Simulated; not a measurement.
# Ti4Zr6Ga5, a composed functional: a self-consistent calculation at fixed positions

Program: an electronic-structure code (development build), plane waves with its own PAW datasets. The cell is a crystal's, with a point defect. It was generated, and needn't be a real material.

## Input

Lengths are in Å, energies in eV and positions fractional. Keys for the starting density, mixing and convergence are left out.

```yaml
crystal:
  lattice:
    - [7.86657, -0.076307, -0.177241]
    - [-3.999369, 6.831761, 0.07904]
    - [-0.123271, -0.007694, 5.336832]
  atoms:
    - { symbol: Ti, position: [0.34311, 0.690818, 0.023385] }
    - { symbol: Ti, position: [0.702102, 0.362092, 0.520488] }
    - { symbol: Ti, position: [0.616936, 0.298812, 0.036046] }
    - { symbol: Ti, position: [0.354701, 0.667143, 0.543239] }
    - { symbol: Zr, position: [0.228182, 0.984679, 0.215626] }
    - { symbol: Zr, position: [0.178209, 0.190521, 0.72799] }
    - { symbol: Zr, position: [0.992707, 0.216122, 0.241381] }
    - { symbol: Zr, position: [0.77786, 0.006215, 0.810967] }
    - { symbol: Zr, position: [0.785778, 0.776877, 0.234694] }
    - { symbol: Zr, position: [0.945677, 0.782304, 0.795889] }
    - { symbol: Ga, position: [0.635112, 0.001404, 0.229323] }
    - { symbol: Ga, position: [0.59993, 0.627956, 0.748009] }
    - { symbol: Ga, position: [0.057564, 0.600335, 0.274966] }
    - { symbol: Ga, position: [0.458919, 0.012774, 0.738756] }
    - { symbol: Ga, position: [0.011471, 0.393659, 0.733213] }
kpoints:
  mp_grid: { grid: [3, 3, 4], shift: [0.0, 0.5, 0.5] }
magnetization:
  spin_polarized: false
scf:
  occupations: { method: fermi_dirac }
  lower_state_search: "off"
hamiltonian:
  pseudopotentials: { kind: paw }
  xc: { exchange: { rpbe: 0.32, b88: 0.68 }, correlation: lyp }
basis:
  ecutwfc: 420
```

## Result

- Free energy: -54140.7850 eV per cell, -3609.3857 eV per atom (its zero depends on the PAW datasets)
- Energy extrapolated to zero smearing: -54140.4958 eV per cell
- Valence electrons: 185
- k-points at the start of the run: 18
- Spin: not polarised

Electrons near each atom are the smooth valence density's integral over a sphere (radii in Å: Ti 1.40, Zr 1.40, Ga 1.40). The spheres may overlap, only waves up to 11 Å⁻¹ are summed, and the values aren't ionic charges.

| Atom | Electrons |
|---|---|
| Ti 1 | 11.05 |
| Ti 2 | 10.86 |
| Ti 3 | 10.91 |
| Ti 4 | 11.12 |
| Zr 5 | 10.15 |
| Zr 6 | 10.25 |
| Zr 7 | 10.27 |
| Zr 8 | 10.63 |
| Zr 9 | 10.30 |
| Zr 10 | 10.45 |
| Ga 11 | 12.65 |
| Ga 12 | 12.68 |
| Ga 13 | 12.40 |
| Ga 14 | 12.41 |
| Ga 15 | 12.42 |

Long-wave Fourier components of the smooth valence density, as its integral over the cell times exp(-iG·r), in electrons:

| h k l | d, Å | Re | Im |
|---|---|---|---|
| 1 -1 0 | 6.861 | -19.0 | 13.4 |
| 0 1 0 | 6.793 | 7.42 | 9.31 |
| 1 0 0 | 6.746 | 0.27 | 12.5 |
| 0 0 1 | 5.333 | 6.01 | 11.0 |
| 1 -1 -1 | 4.290 | 7.24 | -14.1 |
| 1 0 -1 | 4.269 | -3.22 | 12.2 |
| 0 1 -1 | 4.202 | 7.51 | 9.58 |
| 0 1 1 | 4.187 | 17.2 | -4.35 |
| 1 -1 1 | 4.135 | -1.50 | 12.6 |
| 1 0 1 | 4.103 | -3.10 | -7.11 |
| 1 -2 0 | 3.957 | 11.2 | -8.86 |
| 2 -1 0 | 3.930 | 12.4 | 12.3 |
| 1 1 0 | 3.891 | -4.81 | -5.80 |
| 2 -2 0 | 3.431 | -1.63 | -7.11 |

This state isn't known to be the ground state.
